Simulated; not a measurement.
# SeAg, r2SCAN: a self-consistent calculation at fixed positions

Program: an electronic-structure code (development build), plane waves with its own PAW datasets. The system is an isolated atom, molecule or cluster in a periodic box.

## Input

Lengths are in Å, energies in eV and positions fractional. Keys for the starting density, mixing and convergence are left out.

```yaml
crystal:
  lattice:
    - [11.384457, 0.0, 0.0]
    - [0.0, 14.164071, 0.0]
    - [0.0, 0.0, 12.174248]
  atoms:
    - { symbol: Se, position: [0.615446, 0.247169, 0.45394] }
    - { symbol: Ag, position: [0.530357, 0.443521, 0.414615] }
kpoints:
  mp_grid: { grid: [1, 1, 1], shift: [0.0, 0.0, 0.0] }
magnetization:
  spin_polarized: false
scf:
  occupations: { method: fermi_dirac }
  lower_state_search: "off"
hamiltonian:
  pseudopotentials: { kind: paw }
  xc: r2scan
basis:
  ecutwfc: 500
```

## Result

- Free energy: -13077.8712 eV per cell, -6538.9356 eV per atom (its zero depends on the PAW datasets)
- Energy extrapolated to zero smearing: -13077.7587 eV per cell
- Valence electrons: 35
- k-points at the start of the run: 1
- Spin: not polarised

Electrons near each atom are the smooth valence density's integral over a sphere (radii in Å: Se 1.40, Ag 1.40). The spheres may overlap, only waves up to 11 Å⁻¹ are summed, and the values aren't ionic charges.

| Atom | Electrons |
|---|---|
| Se 1 | 14.59 |
| Ag 2 | 17.74 |

Long-wave Fourier components of the smooth valence density, as its integral over the cell times exp(-iG·r), in electrons:

| h k l | d, Å | Re | Im |
|---|---|---|---|
| 0 1 0 | 14.164 | -16.9 | -22.4 |
| 0 0 1 | 12.174 | -30.8 | -13.8 |
| 1 0 0 | 11.384 | -29.6 | 13.9 |
| 0 1 1 | 9.232 | 6.53 | 28.7 |
| 0 1 -1 | 9.232 | 21.8 | 11.7 |
| 1 1 0 | 8.873 | 27.5 | 14.6 |
| 1 -1 0 | 8.873 | 4.77 | -20.7 |
| 1 0 1 | 8.315 | 30.5 | -0.48 |
| 1 0 -1 | 8.315 | 21.2 | -24.7 |
| 1 1 1 | 7.171 | -19.3 | -24.8 |
| 1 1 -1 | 7.171 | -28.7 | -1.82 |
| 1 -1 1 | 7.171 | -10.8 | 13.7 |
| 1 -1 -1 | 7.171 | 4.73 | 23.0 |
| 0 2 0 | 7.082 | -1.87 | 10.9 |

This state isn't known to be the ground state.
